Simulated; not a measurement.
# Cu2Ir4S8, PBE: a self-consistent calculation at fixed positions

Program: an electronic-structure code (development build), plane waves with its own PAW datasets. The cell is strained, with displaced atoms. It was generated, and needn't be a real material.

## Input

Lengths are in Å, energies in eV and positions fractional. Keys for the starting density, mixing and convergence are left out.

```yaml
crystal:
  lattice:
    - [0.055646, 6.614968, 0.100534]
    - [6.937504, 0.055646, -0.113633]
    - [3.579557, 3.261891, -4.901161]
  atoms:
    - { symbol: Cu, position: [0.990016, 0.991842, 0.004613] }
    - { symbol: Cu, position: [0.752007, 0.266831, 0.502795] }
    - { symbol: Ir, position: [0.854533, 0.628792, 0.799072] }
    - { symbol: Ir, position: [0.392361, 0.615848, 0.224286] }
    - { symbol: Ir, position: [0.416456, 0.631778, 0.762395] }
    - { symbol: Ir, position: [0.340322, 0.110094, 0.30017] }
    - { symbol: S, position: [0.652668, 0.393714, 0.23581] }
    - { symbol: S, position: [0.128709, 0.397516, 0.74577] }
    - { symbol: S, position: [0.14428, 0.355112, 0.23922] }
    - { symbol: S, position: [0.092941, 0.8467, 0.758719] }
    - { symbol: S, position: [0.099386, 0.838393, 0.291325] }
    - { symbol: S, position: [0.589105, 0.336575, 0.800234] }
    - { symbol: S, position: [0.618461, 0.843869, 0.280145] }
    - { symbol: S, position: [0.646895, 0.854436, 0.751132] }
kpoints:
  mp_grid: { grid: [3, 3, 4], shift: [0.5, 0.0, 0.0] }
magnetization:
  spin_polarized: false
scf:
  occupations: { method: fermi_dirac }
  lower_state_search: "off"
hamiltonian:
  pseudopotentials: { kind: paw }
  xc: pbe
basis:
  ecutwfc: 420
```

## Result

- Free energy: -68207.7462 eV per cell, -4871.9819 eV per atom (its zero depends on the PAW datasets)
- Energy extrapolated to zero smearing: -68207.6456 eV per cell
- Valence electrons: 154
- k-points at the start of the run: 19
- Spin: not polarised

Electrons near each atom are the smooth valence density's integral over a sphere (radii in Å: Cu 1.40, Ir 1.40, S 1.32). The spheres may overlap, only waves up to 11 Å⁻¹ are summed, and the values aren't ionic charges.

| Atom | Electrons |
|---|---|
| Cu 1 | 19.19 |
| Cu 2 | 19.33 |
| Ir 3 | 16.97 |
| Ir 4 | 16.18 |
| Ir 5 | 16.39 |
| Ir 6 | 16.32 |
| S 7 | 6.05 |
| S 8 | 5.40 |
| S 9 | 5.92 |
| S 10 | 6.09 |
| S 11 | 5.48 |
| S 12 | 5.62 |
| S 13 | 5.59 |
| S 14 | 6.24 |

Long-wave Fourier components of the smooth valence density, as its integral over the cell times exp(-iG·r), in electrons:

| h k l | d, Å | Re | Im |
|---|---|---|---|
| 0 1 1 | 5.749 | -11.1 | 4.69 |
| 0 1 0 | 5.569 | -5.83 | 6.90 |
| 1 0 0 | 5.557 | -4.08 | 2.34 |
| 1 0 1 | 5.402 | -5.70 | 3.63 |
| 0 0 1 | 4.891 | 3.43 | -0.06 |
| 1 1 1 | 4.827 | 0.47 | 3.03 |
| 1 -1 0 | 4.745 | 10.8 | -1.98 |
| 1 -1 -1 | 3.485 | 31.4 | 3.53 |
| 0 2 1 | 3.467 | 30.0 | -9.49 |
| 1 1 2 | 3.437 | 30.1 | -8.56 |
| 1 1 0 | 3.433 | 29.8 | -5.95 |
| 1 -1 1 | 3.331 | 30.8 | 3.01 |
| 2 0 1 | 3.306 | 31.9 | 10.2 |
| 0 1 2 | 2.990 | 25.7 | -26.7 |

This state isn't known to be the ground state.
